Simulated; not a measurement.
# Sr2CrO4, a composed functional +U: a self-consistent calculation at fixed positions

Program: an electronic-structure code (development build), plane waves with its own PAW datasets. The cell is a known structure type with other elements put in, at an estimated volume. It was generated, and needn't be a real material.

## Input

Lengths are in Å, energies in eV and positions fractional. Keys for the starting density, mixing and convergence are left out.

```yaml
crystal:
  lattice:
    - [0.0, 3.83598039, 0.0]
    - [3.83598039, 0.0, 0.0]
    - [1.9179907, 1.9179907, -6.31233347]
  atoms:
    - { symbol: Sr, position: [0.3526, 0.3526, 0.2948] }
    - { symbol: Sr, position: [0.6474, 0.6474, 0.7052] }
    - { symbol: Cr, position: [0.0, 0.0, 0.0] }
    - { symbol: O, position: [0.5, 0.0, 0.0] }
    - { symbol: O, position: [0.0, 0.5, 0.0] }
    - { symbol: O, position: [0.1625, 0.1625, 0.675] }
    - { symbol: O, position: [0.8375, 0.8375, 0.325] }
kpoints:
  mp_grid: { grid: [5, 5, 3], shift: [0.0, 0.0, 0.0] }
magnetization:
  spin_polarized: false
scf:
  occupations: { method: fermi_dirac, width: 0.0137 }
  lower_state_search: "off"
hamiltonian:
  pseudopotentials: { kind: paw }
  xc: { exchange: { b88: 0.51, rpw86: 0.49 }, correlation: pbe }
  hubbard:
    projectors: all-electron-ortho-atomic
    sites: [{ species: Cr, l: d, u: 2.16, j: 0.94 }]
total_charge: -2
basis:
  ecutwfc: 420
```

## Result

- Free energy: -12796.3511 eV per cell, -1828.0502 eV per atom (its zero depends on the PAW datasets)
- Energy extrapolated to zero smearing: -12796.3475 eV per cell
- Valence electrons: 60
- k-points at the start of the run: 24
- Spin: not polarised

Electrons near each atom are the smooth valence density's integral over a sphere (radii in Å: Sr 1.40, Cr 1.40, O 0.95). The spheres may overlap, only waves up to 11 Å⁻¹ are summed, and the values aren't ionic charges.

| Atom | Electrons |
|---|---|
| Sr 1 | 8.31 |
| Sr 2 | 8.31 |
| Cr 3 | 14.79 |
| O 4 | 5.83 |
| O 5 | 5.83 |
| O 6 | 5.72 |
| O 7 | 5.72 |

Eigenvalues of the Hubbard occupation matrices (for one spin):

- Cr 3 3d: 0.23 0.27 0.59 0.71 0.71

Long-wave Fourier components of the smooth valence density, as its integral over the cell times exp(-iG·r), in electrons:

| h k l | d, Å | Re | Im |
|---|---|---|---|
| 0 0 1 | 6.312 | 14.4 | 0.00 |
| 0 1 1 | 3.670 | 8.93 | 0.00 |
| 1 0 1 | 3.670 | 8.93 | 0.00 |
| 0 1 0 | 3.670 | 8.93 | 0.00 |
| 1 0 0 | 3.670 | 8.93 | 0.00 |
| 0 0 2 | 3.156 | 5.22 | 0.00 |
| 0 1 2 | 2.835 | 8.43 | 0.00 |
| 0 1 -1 | 2.835 | 8.43 | 0.00 |
| 1 0 2 | 2.835 | 8.43 | 0.00 |
| 1 0 -1 | 2.835 | 8.43 | 0.00 |
| 1 1 1 | 2.712 | 17.0 | 0.00 |
| 1 -1 0 | 2.712 | 17.0 | 0.00 |
| 1 1 0 | 2.492 | -5.30 | 0.00 |
| 1 1 2 | 2.492 | -5.30 | 0.00 |

This state isn't known to be the ground state.
